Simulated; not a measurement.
# Ti2O4, PBE +U: a self-consistent calculation at fixed positions

Program: an electronic-structure code (development build), plane waves with its own PAW datasets. The cell is strained, with displaced atoms. It was generated, and needn't be a real material.

## Input

Lengths are in Å, energies in eV and positions fractional. Keys for the starting density, mixing and convergence are left out.

```yaml
crystal:
  lattice:
    - [4.292536, 0.092213, 0.023245]
    - [0.092213, 4.627089, -0.086693]
    - [0.014968, -0.055826, 2.979996]
  atoms:
    - { symbol: Ti, position: [0.986078, 0.992512, 0.999796], spin: 1, spin_axis: [-0.96909, 0.24669, 0.00164] }
    - { symbol: Ti, position: [0.507211, 0.495349, 0.502341], spin: 1, spin_axis: [-0.99459, -0.05107, 0.09051] }
    - { symbol: O, position: [0.302987, 0.30831, 0.985008] }
    - { symbol: O, position: [0.193766, 0.810087, 0.507707] }
    - { symbol: O, position: [0.697355, 0.693858, 0.008562] }
    - { symbol: O, position: [0.811716, 0.190033, 0.488365] }
kpoints:
  mp_grid: { grid: [4, 4, 6], shift: [0.0, 0.0, 0.0] }
magnetization:
  noncollinear: true
  spin_orbit: false
scf:
  occupations: { method: fermi_dirac }
hamiltonian:
  pseudopotentials: { kind: paw }
  xc: pbe
  hubbard:
    projectors: all-electron-ortho-atomic
    sites: [{ species: Ti, l: d, u: 4.97, j: 0.96 }]
basis:
  ecutwfc: 420
```

## Result

- Free energy: -7270.0106 eV per cell, -1211.6684 eV per atom (its zero depends on the PAW datasets)
- Energy extrapolated to zero smearing: -7270.0106 eV per cell
- Valence electrons: 48
- k-points at the start of the run: 96
- Spin: spinor wavefunctions, with every site's spin moment under 0.01 μB

Electrons near each atom are the smooth valence density's integral over a sphere (radii in Å: Ti 1.40, O 0.95). The spheres may overlap, only waves up to 11 Å⁻¹ are summed, and the values aren't ionic charges.

| Atom | Electrons |
|---|---|
| Ti 1 | 12.29 |
| Ti 2 | 12.09 |
| O 3 | 5.79 |
| O 4 | 5.86 |
| O 5 | 5.85 |
| O 6 | 5.91 |

Eigenvalues of the Hubbard occupation matrices (spin and orbital together):

- Ti 1 3d: 0.13 0.13 0.15 0.15 0.17 0.17 0.29 0.29 0.32 0.32
- Ti 2 3d: 0.12 0.12 0.16 0.16 0.16 0.16 0.30 0.30 0.31 0.31

Long-wave Fourier components of the smooth valence density, as its integral over the cell times exp(-iG·r), in electrons:

| h k l | d, Å | Re | Im |
|---|---|---|---|
| 0 1 0 | 4.622 | 0.17 | 0.19 |
| 1 0 0 | 4.290 | 0.36 | 1.07 |
| 1 1 0 | 3.212 | 17.0 | 0.79 |
| 1 -1 0 | 3.081 | 16.9 | -0.09 |
| 0 0 1 | 2.978 | -0.02 | 0.19 |
| 0 1 -1 | 2.548 | 6.43 | 0.70 |
| 0 1 1 | 2.462 | 6.39 | 0.32 |
| 1 0 1 | 2.460 | 7.58 | 0.15 |
| 1 0 -1 | 2.433 | 5.51 | 0.49 |
| 0 2 0 | 2.311 | 0.43 | 0.94 |
| 1 1 -1 | 2.203 | -12.1 | 1.07 |
| 1 -1 1 | 2.178 | 12.2 | 0.84 |
| 1 1 1 | 2.165 | -12.4 | 0.83 |
| 2 0 0 | 2.145 | 0.13 | 0.63 |

This state isn't known to be the ground state.
